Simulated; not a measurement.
# CdF2Cl2, a composed functional: a self-consistent calculation at fixed positions

Program: an electronic-structure code (development build), plane waves with its own PAW datasets. The cell is a known structure type with other elements put in, then strained and with its atoms displaced. It was generated, and needn't be a real material.

## Input

Lengths are in Å, energies in eV and positions fractional. Keys for the starting density, mixing and convergence are left out.

```yaml
crystal:
  lattice:
    - [4.153493, 4.146138, 0.005797]
    - [4.154262, -4.146907, 0.005464]
    - [-0.00563, -0.000167, -4.150717]
  atoms:
    - { symbol: Cd, position: [0.007391, 0.995758, 0.010732] }
    - { symbol: F, position: [0.24132, 0.745272, 0.009377] }
    - { symbol: F, position: [0.772998, 0.23111, 0.005125] }
    - { symbol: Cl, position: [0.258714, 0.257173, 0.491268] }
    - { symbol: Cl, position: [0.744145, 0.752933, 0.492053] }
kpoints:
  mp_grid: { grid: [3, 3, 4], shift: [0.5, 0.5, 0.5] }
magnetization:
  spin_polarized: false
scf:
  occupations: { method: gaussian, width: 0.0404 }
  lower_state_search: "off"
hamiltonian:
  pseudopotentials: { kind: paw }
  xc:
    exchange: { pbe: { weight: 1.0, kappa: 0.719, mu: 0.2685 } }
    correlation: pbe
basis:
  ecutwfc: 420
```

## Result

- Free energy: -12088.2035 eV per cell, -2417.6407 eV per atom (its zero depends on the PAW datasets)
- Energy extrapolated to zero smearing: -12088.1976 eV per cell
- Valence electrons: 48
- k-points at the start of the run: 18
- Spin: not polarised

Electrons near each atom are the smooth valence density's integral over a sphere (radii in Å: Cd 1.40, F 0.96, Cl 1.28). The spheres may overlap, only waves up to 11 Å⁻¹ are summed, and the values aren't ionic charges.

| Atom | Electrons |
|---|---|
| Cd 1 | 18.72 |
| F 2 | 6.57 |
| F 3 | 6.60 |
| Cl 4 | 5.89 |
| Cl 5 | 5.89 |

Long-wave Fourier components of the smooth valence density, as its integral over the cell times exp(-iG·r), in electrons:

| h k l | d, Å | Re | Im |
|---|---|---|---|
| 0 1 0 | 5.870 | 17.9 | 0.51 |
| 1 0 0 | 5.869 | 18.2 | -0.86 |
| 1 1 0 | 4.154 | 18.6 | 0.44 |
| 0 0 1 | 4.151 | 18.5 | -2.14 |
| 1 -1 0 | 4.146 | 12.9 | 0.54 |
| 0 1 -1 | 3.392 | 14.7 | 1.39 |
| 1 0 -1 | 3.392 | 16.0 | 0.28 |
| 0 1 1 | 3.386 | 15.0 | -0.57 |
| 1 0 1 | 3.386 | 15.5 | -1.70 |
| 1 1 -1 | 2.940 | 30.4 | 0.81 |
| 0 2 0 | 2.935 | -4.04 | -0.47 |
| 2 0 0 | 2.934 | -3.96 | -0.15 |
| 1 -1 -1 | 2.934 | -4.02 | 0.92 |
| 1 -1 1 | 2.933 | -4.07 | -0.59 |

This state isn't known to be the ground state.
